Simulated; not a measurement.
# Sr2Tl2, r2SCAN: a self-consistent calculation at fixed positions

Program: an electronic-structure code (development build), plane waves with its own PAW datasets. The cell is strained, with displaced atoms. It was generated, and needn't be a real material.

## Input

Lengths are in Å, energies in eV and positions fractional. Keys for the starting density, mixing and convergence are left out.

```yaml
crystal:
  lattice:
    - [8.246222, 0.001908, 0.005115]
    - [0.000954, 4.112212, -0.006278]
    - [0.002557, -0.006278, 4.100843]
  atoms:
    - { symbol: Sr, position: [0.003656, 0.96169, 0.930057] }
    - { symbol: Sr, position: [0.499324, 0.013064, 0.030283] }
    - { symbol: Tl, position: [0.255926, 0.507755, 0.465793] }
    - { symbol: Tl, position: [0.729422, 0.515726, 0.420441] }
kpoints:
  mp_grid: { grid: [3, 5, 5], shift: [0.5, 0.5, 0.5] }
magnetization:
  spin_polarized: false
scf:
  occupations: { method: fermi_dirac }
  lower_state_search: "off"
hamiltonian:
  pseudopotentials: { kind: paw }
  xc: r2scan
basis:
  ecutwfc: 500
```

## Result

- Free energy: -30029.2842 eV per cell, -7507.3211 eV per atom (its zero depends on the PAW datasets)
- Energy extrapolated to zero smearing: -30029.2413 eV per cell
- Valence electrons: 46
- k-points at the start of the run: 38
- Spin: not polarised

Electrons near each atom are the smooth valence density's integral over a sphere (radii in Å: Sr 1.40, Tl 1.40). The spheres may overlap, only waves up to 11 Å⁻¹ are summed, and the values aren't ionic charges.

| Atom | Electrons |
|---|---|
| Sr 1 | 7.99 |
| Sr 2 | 8.03 |
| Tl 3 | 11.32 |
| Tl 4 | 11.32 |

Long-wave Fourier components of the smooth valence density, as its integral over the cell times exp(-iG·r), in electrons:

| h k l | d, Å | Re | Im |
|---|---|---|---|
| 1 0 0 | 8.246 | -1.99 | -0.33 |
| 2 0 0 | 4.123 | -5.61 | -1.90 |
| 0 1 0 | 4.112 | -6.00 | 2.32 |
| 0 0 1 | 4.101 | -5.23 | -4.87 |
| 1 1 0 | 3.681 | 0.86 | 1.65 |
| 1 -1 0 | 3.679 | 1.63 | -1.74 |
| 1 0 1 | 3.674 | 3.06 | 4.82 |
| 1 0 -1 | 3.670 | -1.46 | -3.31 |
| 2 1 0 | 2.912 | 21.9 | 0.78 |
| 2 -1 0 | 2.911 | 21.5 | 1.33 |
| 2 0 1 | 2.909 | 19.8 | 6.41 |
| 0 1 -1 | 2.908 | 20.6 | -5.88 |
| 2 0 -1 | 2.906 | 21.0 | -4.67 |
| 0 1 1 | 2.899 | 20.3 | 5.27 |

This state isn't known to be the ground state.
